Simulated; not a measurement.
# Se8Y6, a composed functional: a self-consistent calculation at fixed positions

Program: an electronic-structure code (development build), plane waves with its own PAW datasets. The cell is a known structure type with other elements put in, then strained and with its atoms displaced. It was generated, and needn't be a real material.

## Input

Lengths are in Å, energies in eV and positions fractional. Keys for the starting density, mixing and convergence are left out.

```yaml
crystal:
  lattice:
    - [10.85241, -0.039532, -0.170635]
    - [-5.46044, 9.440851, -0.002596]
    - [-0.058314, -0.034692, 3.814369]
  atoms:
    - { symbol: Se, position: [0.335152, 0.269812, 0.250062] }
    - { symbol: Se, position: [0.063746, 0.331564, 0.739138] }
    - { symbol: Se, position: [0.726821, 0.073002, 0.266241] }
    - { symbol: Se, position: [0.661378, 0.730684, 0.754656] }
    - { symbol: Se, position: [0.924951, 0.663408, 0.235596] }
    - { symbol: Se, position: [0.27091, 0.931787, 0.7367] }
    - { symbol: "Y", position: [0.484593, 0.103107, 0.245232] }
    - { symbol: "Y", position: [0.389854, 0.489264, 0.761663] }
    - { symbol: "Y", position: [0.884839, 0.373626, 0.250753] }
    - { symbol: "Y", position: [0.503633, 0.893515, 0.760883] }
    - { symbol: "Y", position: [0.627912, 0.516918, 0.255271] }
    - { symbol: "Y", position: [0.096639, 0.610404, 0.783318] }
    - { symbol: Se, position: [0.663388, 0.339018, 0.758032] }
    - { symbol: Se, position: [0.331899, 0.651214, 0.269784] }
kpoints:
  mp_grid: { grid: [2, 2, 5], shift: [0.5, 0.0, 0.5] }
magnetization:
  spin_polarized: false
scf:
  occupations: { method: fermi_dirac }
  lower_state_search: "off"
hamiltonian:
  pseudopotentials: { kind: paw }
  xc: { exchange: r2scan, correlation: pbesol }
basis:
  ecutwfc: 500
```

## Result

- Free energy: -67095.9448 eV per cell, -4792.5675 eV per atom (its zero depends on the PAW datasets)
- Energy extrapolated to zero smearing: -67095.8145 eV per cell
- Valence electrons: 194
- k-points at the start of the run: 10
- Spin: not polarised

Electrons near each atom are the smooth valence density's integral over a sphere (radii in Å: Se 1.40, Y 1.40). The spheres may overlap, only waves up to 11 Å⁻¹ are summed, and the values aren't ionic charges.

| Atom | Electrons |
|---|---|
| Se 1 | 15.12 |
| Se 2 | 15.09 |
| Se 3 | 15.14 |
| Se 4 | 15.14 |
| Se 5 | 15.13 |
| Se 6 | 15.15 |
| Y 7 | 8.90 |
| Y 8 | 8.89 |
| Y 9 | 8.88 |
| Y 10 | 8.89 |
| Y 11 | 8.89 |
| Y 12 | 8.85 |
| Se 13 | 15.28 |
| Se 14 | 15.23 |

Long-wave Fourier components of the smooth valence density, as its integral over the cell times exp(-iG·r), in electrons:

| h k l | d, Å | Re | Im |
|---|---|---|---|
| 1 -1 0 | 9.432 | -24.0 | -0.97 |
| 0 1 0 | 9.420 | -27.1 | -1.39 |
| 1 0 0 | 9.370 | -26.5 | 1.54 |
| 1 -2 0 | 5.453 | -16.7 | -2.50 |
| 2 -1 0 | 5.424 | -11.5 | -0.57 |
| 1 1 0 | 5.417 | -14.0 | -1.99 |
| 2 -2 0 | 4.716 | -15.1 | -0.49 |
| 0 2 0 | 4.710 | -12.5 | -1.85 |
| 2 0 0 | 4.685 | -14.4 | 1.65 |
| 0 0 1 | 3.812 | -0.34 | -0.09 |
| 1 0 -1 | 3.577 | -6.87 | 1.70 |
| 2 -3 0 | 3.570 | 7.74 | 1.59 |
| 1 -3 0 | 3.568 | -25.6 | -0.55 |
| 0 1 -1 | 3.557 | 5.90 | 0.62 |

This state isn't known to be the ground state.
